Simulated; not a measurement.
# Ga2Se4, PBE: a self-consistent calculation at fixed positions

Program: an electronic-structure code (development build), plane waves with its own PAW datasets. The cell is a crystal's, with a point defect. It was generated, and needn't be a real material.

## Input

Lengths are in Å, energies in eV and positions fractional. Keys for the starting density, mixing and convergence are left out.

```yaml
crystal:
  lattice:
    - [-3.0e-05, 5.309993, 2.0e-06]
    - [5.310195, -3.0e-05, 2.0e-06]
    - [2.65508, 2.65498, -5.136521]
  atoms:
    - { symbol: Ga, position: [0.826409, 0.277876, 0.496004] }
    - { symbol: Se, position: [0.40407, 0.427573, 0.689415] }
    - { symbol: Se, position: [0.552554, 0.10484, 0.30674] }
    - { symbol: Se, position: [0.957742, 0.849405, 0.707933] }
    - { symbol: Se, position: [0.176201, 0.594539, 0.303957] }
    - { symbol: Ga, position: [0.475335, 0.494871, 0.038013] }
kpoints:
  mp_grid: { grid: [4, 4, 4], shift: [0.0, 0.0, 0.0] }
magnetization:
  spin_polarized: false
scf:
  occupations: { method: fermi_dirac }
  lower_state_search: "off"
hamiltonian:
  pseudopotentials: { kind: paw }
  xc: pbe
basis:
  ecutwfc: 420
```

## Result

- Free energy: -29441.0986 eV per cell, -4906.8498 eV per atom (its zero depends on the PAW datasets)
- Energy extrapolated to zero smearing: -29441.0135 eV per cell
- Valence electrons: 90
- k-points at the start of the run: 36
- Spin: not polarised

Electrons near each atom are the smooth valence density's integral over a sphere (radii in Å: Ga 1.40, Se 1.40). The spheres may overlap, only waves up to 11 Å⁻¹ are summed, and the values aren't ionic charges.

| Atom | Electrons |
|---|---|
| Ga 1 | 12.59 |
| Se 2 | 14.92 |
| Se 3 | 15.01 |
| Se 4 | 14.92 |
| Se 5 | 15.61 |
| Ga 6 | 12.66 |

Long-wave Fourier components of the smooth valence density, as its integral over the cell times exp(-iG·r), in electrons:

| h k l | d, Å | Re | Im |
|---|---|---|---|
| 0 0 1 | 5.136 | -18.4 | -2.73 |
| 0 1 0 | 4.717 | -17.4 | -6.76 |
| 0 1 1 | 4.717 | -12.2 | 9.63 |
| 1 0 0 | 4.717 | -10.5 | -3.77 |
| 1 0 1 | 4.717 | -16.0 | 3.98 |
| 1 -1 0 | 3.755 | -0.14 | 0.35 |
| 1 1 1 | 3.755 | 0.57 | 5.38 |
| 1 -1 1 | 3.031 | 25.2 | 34.0 |
| 1 -1 -1 | 3.031 | 10.7 | -36.1 |
| 1 1 0 | 3.031 | 20.8 | 36.0 |
| 1 1 2 | 3.031 | 11.4 | -47.6 |
| 0 1 -1 | 2.878 | -0.35 | 8.35 |
| 0 1 2 | 2.878 | -5.31 | -5.30 |
| 1 0 -1 | 2.878 | -7.04 | -14.4 |

This state isn't known to be the ground state.
